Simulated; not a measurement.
# Ge6V2, a composed functional: a self-consistent calculation at fixed positions

Program: an electronic-structure code (development build), plane waves with its own PAW datasets. The cell matches entry 1539272 of the Crystallography Open Database, at 1.028 times its volume per atom.

## Input

Lengths are in Å, energies in eV and positions fractional. Keys for the starting density, mixing and convergence are left out.

```yaml
crystal:
  lattice:
    - [4.811755, 0.0, 0.0]
    - [0.0, 4.811755, 0.0]
    - [0.0, 0.0, 4.811755]
  atoms:
    - { symbol: Ge, position: [0.25, 0.0, 0.5] }
    - { symbol: Ge, position: [0.5, 0.75, 0.0] }
    - { symbol: Ge, position: [0.75, 0.0, 0.5] }
    - { symbol: Ge, position: [0.5, 0.25, 0.0] }
    - { symbol: Ge, position: [0.0, 0.5, 0.75] }
    - { symbol: Ge, position: [0.0, 0.5, 0.25] }
    - { symbol: V, position: [0.0, 0.0, 0.0] }
    - { symbol: V, position: [0.5, 0.5, 0.5] }
kpoints:
  mp_grid: { grid: [2, 2, 2], shift: [0, 0, 0] }
magnetization:
  spin_polarized: false
scf:
  occupations: { method: fermi_dirac }
hamiltonian:
  pseudopotentials: { kind: paw }
  xc: { preset: r2scan0, exx: 0.181 }
basis:
  ecutwfc: 500
```

## Result

The hybrid ran on the mesh above. Its free energy and density were then corrected to a 4×4×4 mesh, by adding the change that an r2SCAN run showed between the two meshes.

- Free energy: -31640.0070 eV per cell, -3955.0009 eV per atom (its zero depends on the PAW datasets)
- Valence electrons: 110
- k-points at the start of the run: 4
- Spin: not polarised

Electrons near each atom are the smooth valence density's integral over a sphere (radii in Å: Ge 1.40, V 1.40). The spheres may overlap, only waves up to 11 Å⁻¹ are summed, and the values aren't ionic charges.

| Atom | Electrons |
|---|---|
| Ge 1 | 13.32 |
| Ge 2 | 13.32 |
| Ge 3 | 13.32 |
| Ge 4 | 13.32 |
| Ge 5 | 13.32 |
| Ge 6 | 13.32 |
| V 7 | 12.58 |
| V 8 | 12.58 |

Long-wave Fourier components of the smooth valence density, as its integral over the cell times exp(-iG·r), in electrons:

| h k l | d, Å | Re | Im |
|---|---|---|---|
| 0 1 1 | 3.402 | -2.45 | 0.00 |
| 0 1 -1 | 3.402 | -2.45 | 0.00 |
| 1 0 1 | 3.402 | -2.45 | 0.00 |
| 1 0 -1 | 3.402 | -2.45 | 0.00 |
| 1 1 0 | 3.402 | -2.45 | 0.00 |
| 1 -1 0 | 3.402 | -2.45 | 0.00 |
| 0 0 2 | 2.406 | 30.5 | 0.00 |
| 0 2 0 | 2.406 | 30.5 | 0.00 |
| 2 0 0 | 2.406 | 30.5 | 0.00 |
| 0 1 2 | 2.152 | 31.0 | 0.00 |
| 0 1 -2 | 2.152 | 31.0 | 0.00 |
| 0 2 1 | 2.152 | -31.0 | 0.00 |
| 0 2 -1 | 2.152 | -31.0 | 0.00 |
| 1 0 2 | 2.152 | -31.0 | 0.00 |

This state isn't known to be the ground state.
